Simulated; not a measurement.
# Au4Cl4, PBE: a self-consistent calculation at fixed positions

Program: an electronic-structure code (development build), plane waves with its own PAW datasets. The cell is a known structure type with other elements put in, then strained and with its atoms displaced. It was generated, and needn't be a real material.

## Input

Lengths are in Å, energies in eV and positions fractional. Keys for the starting density, mixing and convergence are left out.

```yaml
crystal:
  lattice:
    - [-3.495498, 3.420633, 4.442894]
    - [3.261905, -3.528289, 4.348427]
    - [3.391476, 3.424267, -4.523647]
  atoms:
    - { symbol: Au, position: [0.958335, 0.946147, 0.953954] }
    - { symbol: Au, position: [0.998272, 0.514549, 0.010876] }
    - { symbol: Au, position: [0.484049, 0.001408, 0.513589] }
    - { symbol: Au, position: [0.011791, 0.020183, 0.529125] }
    - { symbol: Cl, position: [0.411967, 0.191794, 0.253801] }
    - { symbol: Cl, position: [0.167318, 0.41573, 0.72878] }
    - { symbol: Cl, position: [0.554938, 0.85288, 0.773401] }
    - { symbol: Cl, position: [0.811435, 0.573343, 0.245057] }
kpoints:
  mp_grid: { grid: [4, 4, 4], shift: [0.5, 0.5, 0.0] }
magnetization:
  spin_polarized: false
scf:
  occupations: { method: fermi_dirac }
  lower_state_search: "off"
hamiltonian:
  pseudopotentials: { kind: paw }
  xc: pbe
basis:
  ecutwfc: 420
```

## Result

- Free energy: -56916.1500 eV per cell, -7114.5187 eV per atom (its zero depends on the PAW datasets)
- Energy extrapolated to zero smearing: -56916.1500 eV per cell
- Valence electrons: 104
- k-points at the start of the run: 32
- Spin: not polarised

Electrons near each atom are the smooth valence density's integral over a sphere (radii in Å: Au 1.40, Cl 1.28). The spheres may overlap, only waves up to 11 Å⁻¹ are summed, and the values aren't ionic charges.

| Atom | Electrons |
|---|---|
| Au 1 | 17.84 |
| Au 2 | 17.77 |
| Au 3 | 17.81 |
| Au 4 | 18.08 |
| Cl 5 | 6.18 |
| Cl 6 | 6.46 |
| Cl 7 | 6.40 |
| Cl 8 | 6.30 |

Long-wave Fourier components of the smooth valence density, as the integral over the cell of the density times exp(-iG·r), in electrons:

| h k l | d, Å | Re | Im |
|---|---|---|---|
| 0 1 -1 | 5.464 | -26.9 | -1.29 |
| 1 0 -1 | 5.440 | 25.9 | 3.02 |
| 1 0 0 | 5.331 | 26.4 | 0.82 |
| 0 1 0 | 5.167 | 26.4 | 3.45 |
| 1 -1 0 | 4.844 | -0.02 | -3.79 |
| 0 0 1 | 4.692 | -0.26 | 7.28 |
| 1 1 -1 | 4.390 | -0.97 | 7.45 |
| 1 -1 1 | 3.420 | -16.1 | 2.08 |
| 1 -1 -1 | 3.322 | 14.5 | -5.17 |
| 1 1 -2 | 3.298 | 11.7 | -1.27 |
| 2 0 -1 | 3.287 | -11.1 | -1.87 |
| 0 2 -1 | 3.219 | 11.1 | 1.96 |
| 1 1 0 | 3.121 | -14.0 | 3.94 |
| 2 -1 0 | 2.909 | 25.9 | 2.64 |

This state isn't known to be the ground state.
